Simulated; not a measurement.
# TbN, r2SCAN +U: a self-consistent calculation at fixed positions

Program: an electronic-structure code (development build), plane waves with its own PAW datasets. The cell is a known structure type with other elements put in, then strained and with its atoms displaced. It was generated, and needn't be a real material.

## Input

Lengths are in Å, energies in eV and positions fractional. Keys for the starting density, mixing and convergence are left out.

```yaml
crystal:
  lattice:
    - [-0.01807, 2.455175, 2.454782]
    - [2.474266, 5.8e-05, 2.436654]
    - [2.491888, 2.454668, -0.017563]
  atoms:
    - { symbol: Tb, position: [0.004429, 0.005579, 0.015809], spin: 6.0 }
    - { symbol: "N", position: [0.493357, 0.468089, 0.541474] }
kpoints:
  mp_grid: { grid: [6, 6, 6], shift: [0.5, 0.0, 0.5] }
magnetization:
  spin_polarized: true
scf:
  occupations: { method: fermi_dirac }
hamiltonian:
  pseudopotentials: { kind: paw }
  xc: r2scan
  hubbard:
    projectors: all-electron-ortho-atomic
    sites:
      - { species: Tb, l: f, u_eff: 2.71 }
      - { species: "N", l: p, u_eff: 0.0 }
    v: [{ species: [Tb, "N"], l: [f, p], v: 0.76, r_cut: 2.804 }]
basis:
  ecutwfc: 500
```

## Result

- Free energy: -10345.4250 eV per cell, -5172.7125 eV per atom (its zero depends on the PAW datasets)
- Energy extrapolated to zero smearing: -10345.4248 eV per cell
- Valence electrons: 24
- k-points at the start of the run: 108
- Spin: collinear
- Total spin moment of the cell: about 6.0 μB

Electrons near each atom are the smooth valence density's integral over a sphere (radii in Å: Tb 1.40, N 1.02). The spheres may overlap, only waves up to 11 Å⁻¹ are summed, and the values aren't ionic charges. The spin moments are the program's own, from other spheres that don't overlap.

| Atom | Electrons | Spin moment, μB |
|---|---|---|
| Tb 1 | 16.84 | 5.93 |
| N 2 | 4.87 | -0.10 |

Long-wave Fourier components of the smooth valence density, as the integral over the cell of the density times exp(-iG·r), in electrons:

| h k l | d, Å | Re | Im |
|---|---|---|---|
| 1 0 0 | 2.863 | 7.71 | -0.45 |
| 0 0 1 | 2.862 | 7.76 | -0.22 |
| 1 1 1 | 2.835 | 7.51 | -1.72 |
| 0 1 0 | 2.835 | 7.72 | -1.07 |
| 0 1 1 | 2.492 | 12.7 | -1.49 |
| 1 0 1 | 2.455 | 12.4 | -1.86 |
| 1 1 0 | 2.454 | 12.4 | 0.11 |
| 1 0 -1 | 1.761 | 7.70 | 0.91 |
| 1 -1 0 | 1.749 | 7.67 | -0.20 |
| 1 1 2 | 1.749 | 7.42 | -2.02 |
| 1 2 1 | 1.736 | 7.44 | -0.92 |
| 2 1 1 | 1.736 | 7.46 | -1.11 |
| 0 1 -1 | 1.736 | 7.40 | 1.05 |
| 1 -1 -1 | 1.505 | 3.65 | 0.40 |

This state isn't known to be the ground state. An open f shell has many self-consistent states, and a run often ends in a higher one.
